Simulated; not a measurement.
# ReO6MgSr2, PBE: a self-consistent calculation at fixed positions

Program: an electronic-structure code (development build), plane waves with its own PAW datasets. The cell matches entry 1532707 of the Crystallography Open Database, at 1.028 times its volume per atom.

## Input

Lengths are in Å, energies in eV and positions fractional. Keys for the starting density, mixing and convergence are left out.

```yaml
crystal:
  lattice:
    - [0.0, 5.621888, 0.0]
    - [5.621888, 0.0, 0.0]
    - [2.810944, 2.810944, -3.997929]
  atoms:
    - { symbol: Re, position: [0.0, 0.0, 0.0] }
    - { symbol: O, position: [0.2466, 0.2466, 0.0] }
    - { symbol: O, position: [0.2466, 0.7534, 0.0] }
    - { symbol: O, position: [0.7534, 0.7534, 0.0] }
    - { symbol: O, position: [0.7534, 0.2466, 0.0] }
    - { symbol: Mg, position: [0.5, 0.5, 0.0] }
    - { symbol: O, position: [0.2471, 0.2471, 0.5058] }
    - { symbol: O, position: [0.7529, 0.7529, 0.4942] }
    - { symbol: Sr, position: [0.75, 0.25, 0.5] }
    - { symbol: Sr, position: [0.25, 0.75, 0.5] }
kpoints:
  mp_grid: { grid: [4, 4, 5], shift: [0.5, 0.5, 0.0] }
magnetization:
  spin_polarized: false
scf:
  occupations: { method: fermi_dirac }
  lower_state_search: "off"
hamiltonian:
  pseudopotentials: { kind: paw }
  xc: pbe
basis:
  ecutwfc: 420
```

## Result

- Free energy: -23294.6345 eV per cell, -2329.4634 eV per atom (its zero depends on the PAW datasets)
- Energy extrapolated to zero smearing: -23294.5594 eV per cell
- Valence electrons: 81
- k-points at the start of the run: 26
- Spin: not polarised

Electrons near each atom are the smooth valence density's integral over a sphere (radii in Å: Re 1.40, O 0.95, Mg 1.40, Sr 1.40). The spheres may overlap, only waves up to 11 Å⁻¹ are summed, and the values aren't ionic charges.

| Atom | Electrons |
|---|---|
| Re 1 | 14.32 |
| O 2 | 5.72 |
| O 3 | 5.72 |
| O 4 | 5.72 |
| O 5 | 5.72 |
| Mg 6 | 10.03 |
| O 7 | 5.71 |
| O 8 | 5.71 |
| Sr 9 | 8.02 |
| Sr 10 | 8.02 |

Long-wave Fourier components of the smooth valence density, as the integral over the cell of the density times exp(-iG·r), in electrons:

| h k l | d, Å | Re | Im |
|---|---|---|---|
| 0 1 0 | 4.599 | 3.38 | 0.00 |
| 0 1 1 | 4.599 | 3.38 | 0.00 |
| 1 0 0 | 4.599 | 3.38 | 0.00 |
| 1 0 1 | 4.599 | 3.38 | 0.00 |
| 0 0 1 | 3.998 | 16.2 | 0.00 |
| 1 1 1 | 3.975 | 16.2 | 0.00 |
| 1 -1 0 | 3.975 | 16.2 | 0.00 |
| 1 1 0 | 2.819 | 14.3 | 0.00 |
| 1 1 2 | 2.819 | 14.3 | 0.00 |
| 1 -1 1 | 2.819 | 14.3 | 0.00 |
| 1 -1 -1 | 2.819 | 14.3 | 0.00 |
| 0 2 1 | 2.811 | 14.3 | 0.00 |
| 2 0 1 | 2.811 | 14.3 | 0.00 |
| 0 1 2 | 2.408 | -0.38 | 0.00 |

This state isn't known to be the ground state.
